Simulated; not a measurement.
# B2N, PBE: a self-consistent calculation at fixed positions

Program: an electronic-structure code (development build), plane waves with its own PAW datasets. The cell is a known structure type with other elements put in, then strained and with its atoms displaced. It was generated, and needn't be a real material.

## Input

Lengths are in Å, energies in eV and positions fractional. Keys for the starting density, mixing and convergence are left out.

```yaml
crystal:
  lattice:
    - [2.733191, 0.021166, 0.006303]
    - [-1.348265, 2.275152, 0.041177]
    - [0.007325, 0.059486, 3.055144]
  atoms:
    - { symbol: B, position: [0.291931, 0.672072, 0.497426] }
    - { symbol: B, position: [0.708554, 0.312819, 0.502093] }
    - { symbol: "N", position: [0.995236, 0.984715, 0.011427] }
kpoints:
  mp_grid: { grid: [7, 8, 6], shift: [0.0, 0.5, 0.5] }
magnetization:
  spin_polarized: false
scf:
  occupations: { method: fermi_dirac }
  lower_state_search: "off"
hamiltonian:
  pseudopotentials: { kind: paw }
  xc: pbe
basis:
  ecutwfc: 420
```

## Result

- Free energy: -688.4863 eV per cell, -229.4954 eV per atom (its zero depends on the PAW datasets)
- Energy extrapolated to zero smearing: -688.4669 eV per cell
- Valence electrons: 11
- k-points at the start of the run: 168
- Spin: not polarised

Electrons near each atom are the smooth valence density's integral over a sphere (radii in Å: B 1.15, N 1.02). The spheres may overlap, only waves up to 11 Å⁻¹ are summed, and the values aren't ionic charges.

| Atom | Electrons |
|---|---|
| B 1 | 3.78 |
| B 2 | 3.78 |
| N 3 | 4.52 |

Long-wave Fourier components of the smooth valence density, as its integral over the cell times exp(-iG·r), in electrons:

| h k l | d, Å | Re | Im |
|---|---|---|---|
| 0 0 1 | 3.053 | 0.35 | -0.23 |
| 1 0 0 | 2.362 | 2.15 | 0.07 |
| 1 -1 0 | 2.329 | 1.05 | -0.09 |
| 0 1 0 | 2.284 | 1.75 | 0.19 |
| 1 0 1 | 1.890 | 1.91 | -0.07 |
| 1 -1 -1 | 1.867 | 2.54 | -0.03 |
| 0 1 1 | 1.864 | 2.06 | 0.06 |
| 1 0 -1 | 1.847 | 1.83 | 0.17 |
| 1 -1 1 | 1.838 | 2.44 | -0.27 |
| 0 1 -1 | 1.796 | 1.87 | 0.28 |
| 0 0 2 | 1.527 | 1.68 | -0.17 |
| 2 -1 0 | 1.367 | 0.55 | -0.02 |
| 1 1 0 | 1.339 | 0.24 | 0.06 |
| 1 -2 0 | 1.321 | 0.53 | -0.09 |

This state isn't known to be the ground state.
